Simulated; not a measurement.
# NiRu15V16, PBE: a self-consistent calculation at fixed positions

Program: an electronic-structure code (development build), plane waves with its own PAW datasets. The cell is a crystal's, with a point defect. It was generated, and needn't be a real material.

## Input

Lengths are in Å, energies in eV and positions fractional. Keys for the starting density, mixing and convergence are left out.

```yaml
crystal:
  lattice:
    - [5.8959, -2.911511, -0.024831]
    - [5.893624, 5.766627, -6.150409]
    - [-0.047177, 2.869001, 6.091506]
  atoms:
    - { symbol: Ni, position: [0.998046, 0.999741, 0.001416] }
    - { symbol: Ru, position: [0.757087, 0.250063, 0.256356] }
    - { symbol: Ru, position: [0.493979, 0.501185, 0.4916] }
    - { symbol: Ru, position: [0.247343, 0.751605, 0.753018] }
    - { symbol: Ru, position: [0.517013, 0.998742, 0.516783] }
    - { symbol: Ru, position: [0.247774, 0.243197, 0.734204] }
    - { symbol: Ru, position: [0.87351, 0.61998, 0.6179] }
    - { symbol: Ru, position: [0.996974, 0.495515, 0.00193] }
    - { symbol: Ru, position: [0.638061, 0.871774, 0.887463] }
    - { symbol: Ru, position: [0.747971, 0.743665, 0.245122] }
    - { symbol: Ru, position: [0.37385, 0.13371, 0.135908] }
    - { symbol: Ru, position: [0.117211, 0.378535, 0.379456] }
    - { symbol: Ru, position: [0.378954, 0.615309, 0.124227] }
    - { symbol: Ru, position: [0.119552, 0.872585, 0.369683] }
    - { symbol: Ru, position: [0.860684, 0.125182, 0.609912] }
    - { symbol: Ru, position: [0.615643, 0.37441, 0.883688] }
    - { symbol: V, position: [0.123536, 0.12224, 0.387071] }
    - { symbol: V, position: [0.88572, 0.374554, 0.619386] }
    - { symbol: V, position: [0.623472, 0.627835, 0.873573] }
    - { symbol: V, position: [0.383715, 0.869612, 0.115525] }
    - { symbol: V, position: [0.614912, 0.125209, 0.870833] }
    - { symbol: V, position: [0.255265, 0.492392, 0.745206] }
    - { symbol: V, position: [0.383006, 0.367333, 0.114312] }
    - { symbol: V, position: [0.007266, 0.748929, 0.004887] }
    - { symbol: V, position: [0.13833, 0.62262, 0.378328] }
    - { symbol: V, position: [0.749551, 0.992766, 0.234007] }
    - { symbol: V, position: [0.859015, 0.882779, 0.625937] }
    - { symbol: V, position: [0.505286, 0.247169, 0.494238] }
    - { symbol: V, position: [0.766001, 0.489194, 0.258127] }
    - { symbol: V, position: [0.512851, 0.744492, 0.490035] }
    - { symbol: V, position: [0.244285, 0.000658, 0.749945] }
    - { symbol: V, position: [0.016742, 0.250909, 0.011102] }
kpoints:
  mp_grid: { grid: [3, 2, 3], shift: [0.5, 0.0, 0.5] }
magnetization:
  spin_polarized: false
scf:
  occupations: { method: gaussian, width: 0.0645 }
  lower_state_search: "off"
hamiltonian:
  pseudopotentials: { kind: paw }
  xc: pbe
basis:
  ecutwfc: 420
```

## Result

- Free energy: -140623.5347 eV per cell, -4394.4855 eV per atom (its zero depends on the PAW datasets)
- Energy extrapolated to zero smearing: -140623.4873 eV per cell
- Valence electrons: 466
- k-points at the start of the run: 10
- Spin: not polarised

Electrons near each atom are the smooth valence density's integral over a sphere (radii in Å: Ni 1.38, Ru 1.40, V 1.40). The spheres may overlap, only waves up to 11 Å⁻¹ are summed, and the values aren't ionic charges.

| Atom | Electrons |
|---|---|
| Ni 1 | 17.91 |
| Ru 2 | 15.54 |
| Ru 3 | 15.52 |
| Ru 4 | 15.43 |
| Ru 5 | 15.58 |
| Ru 6 | 15.60 |
| Ru 7 | 15.52 |
| Ru 8 | 15.47 |
| Ru 9 | 15.56 |
| Ru 10 | 15.52 |
| Ru 11 | 15.52 |
| Ru 12 | 15.64 |
| Ru 13 | 15.51 |
| Ru 14 | 15.45 |
| Ru 15 | 15.53 |
| Ru 16 | 15.50 |
| V 17 | 12.72 |
| V 18 | 12.79 |
| V 19 | 12.70 |
| V 20 | 12.61 |
| V 21 | 12.74 |
| V 22 | 12.72 |
| V 23 | 12.82 |
| V 24 | 12.68 |
| V 25 | 12.74 |
| V 26 | 12.77 |
| V 27 | 12.73 |
| V 28 | 12.79 |
| V 29 | 12.90 |
| V 30 | 12.69 |
| V 31 | 12.56 |
| V 32 | 12.67 |

Long-wave Fourier components of the smooth valence density, as its integral over the cell times exp(-iG·r), in electrons:

| h k l | d, Å | Re | Im |
|---|---|---|---|
| 0 1 0 | 9.549 | 0.76 | -2.53 |
| 0 0 1 | 6.359 | 0.76 | -3.43 |
| 1 0 0 | 6.284 | 2.27 | 3.03 |
| 0 1 -1 | 6.100 | 4.02 | 0.03 |
| 1 1 0 | 5.883 | -0.33 | 3.22 |
| 1 1 -1 | 5.100 | 5.18 | 4.33 |
| 1 -1 0 | 4.785 | 6.05 | 4.56 |
| 1 0 -1 | 4.784 | -2.40 | 0.62 |
| 0 2 0 | 4.774 | 2.99 | 1.21 |
| 0 1 1 | 4.739 | 3.88 | 7.10 |
| 0 2 -1 | 4.430 | -0.18 | 2.88 |
| 1 2 0 | 4.287 | 3.97 | 6.44 |
| 1 2 -1 | 4.259 | 3.25 | -2.08 |
| 1 0 1 | 4.210 | 3.04 | -4.67 |

This state isn't known to be the ground state.
